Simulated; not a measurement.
# K2Cl2, a composed functional: a self-consistent calculation at fixed positions

Program: an electronic-structure code (development build), plane waves with its own PAW datasets. The cell is a known structure type with other elements put in, at an estimated volume, with no exact symmetry. It was generated, and needn't be a real material.

## Input

Lengths are in Å, energies in eV and positions fractional. Keys for the starting density, mixing and convergence are left out.

```yaml
crystal:
  lattice:
    - [-3.35038648, 0.01113638, 3.3618559]
    - [3.34832836, 0.00325928, 3.35979778]
    - [-0.0078771, 6.70979132, 0.01439566]
  atoms:
    - { symbol: K, position: [0.993216, 0.028472, 0.995779] }
    - { symbol: K, position: [0.475253, 0.44169, 0.50714] }
    - { symbol: Cl, position: [0.051995, 0.044355, 0.496593] }
    - { symbol: Cl, position: [0.456982, 0.544185, 0.989843] }
kpoints:
  mp_grid: { grid: [4, 4, 3], shift: [0.0, 0.0, 0.0] }
magnetization:
  spin_polarized: false
scf:
  occupations: { method: fermi_dirac }
  lower_state_search: "off"
hamiltonian:
  pseudopotentials: { kind: paw }
  xc: { exchange: b88, correlation: pbe }
basis:
  ecutwfc: 420
```

## Result

- Free energy: -5258.6868 eV per cell, -1314.6717 eV per atom (its zero depends on the PAW datasets)
- Energy extrapolated to zero smearing: -5258.6868 eV per cell
- Valence electrons: 32
- k-points at the start of the run: 26
- Spin: not polarised

Electrons near each atom are the smooth valence density's integral over a sphere (radii in Å: K 1.40, Cl 1.28). The spheres may overlap, only waves up to 11 Å⁻¹ are summed, and the values aren't ionic charges.

| Atom | Electrons |
|---|---|
| K 1 | 7.80 |
| K 2 | 7.83 |
| Cl 3 | 6.23 |
| Cl 4 | 6.21 |

Long-wave Fourier components of the smooth valence density, as its integral over the cell times exp(-iG·r), in electrons:

| h k l | d, Å | Re | Im |
|---|---|---|---|
| 0 0 1 | 6.710 | -0.01 | 0.82 |
| 1 0 0 | 4.746 | -0.02 | -4.06 |
| 0 1 0 | 4.743 | 0.33 | -3.64 |
| 1 0 1 | 3.883 | 3.04 | 0.97 |
| 0 1 1 | 3.876 | 2.49 | 3.26 |
| 0 1 -1 | 3.871 | 2.47 | 4.24 |
| 1 0 -1 | 3.866 | 2.88 | 1.97 |
| 1 1 0 | 3.361 | 17.9 | -0.40 |
| 0 0 2 | 3.355 | 19.3 | 0.50 |
| 1 -1 0 | 3.349 | 18.5 | 2.02 |
| 1 1 1 | 3.010 | 1.12 | -0.68 |
| 1 1 -1 | 3.000 | 1.39 | -1.69 |
| 1 -1 1 | 3.000 | -0.65 | 4.66 |
| 1 -1 -1 | 2.994 | -0.44 | 3.71 |

This state isn't known to be the ground state.
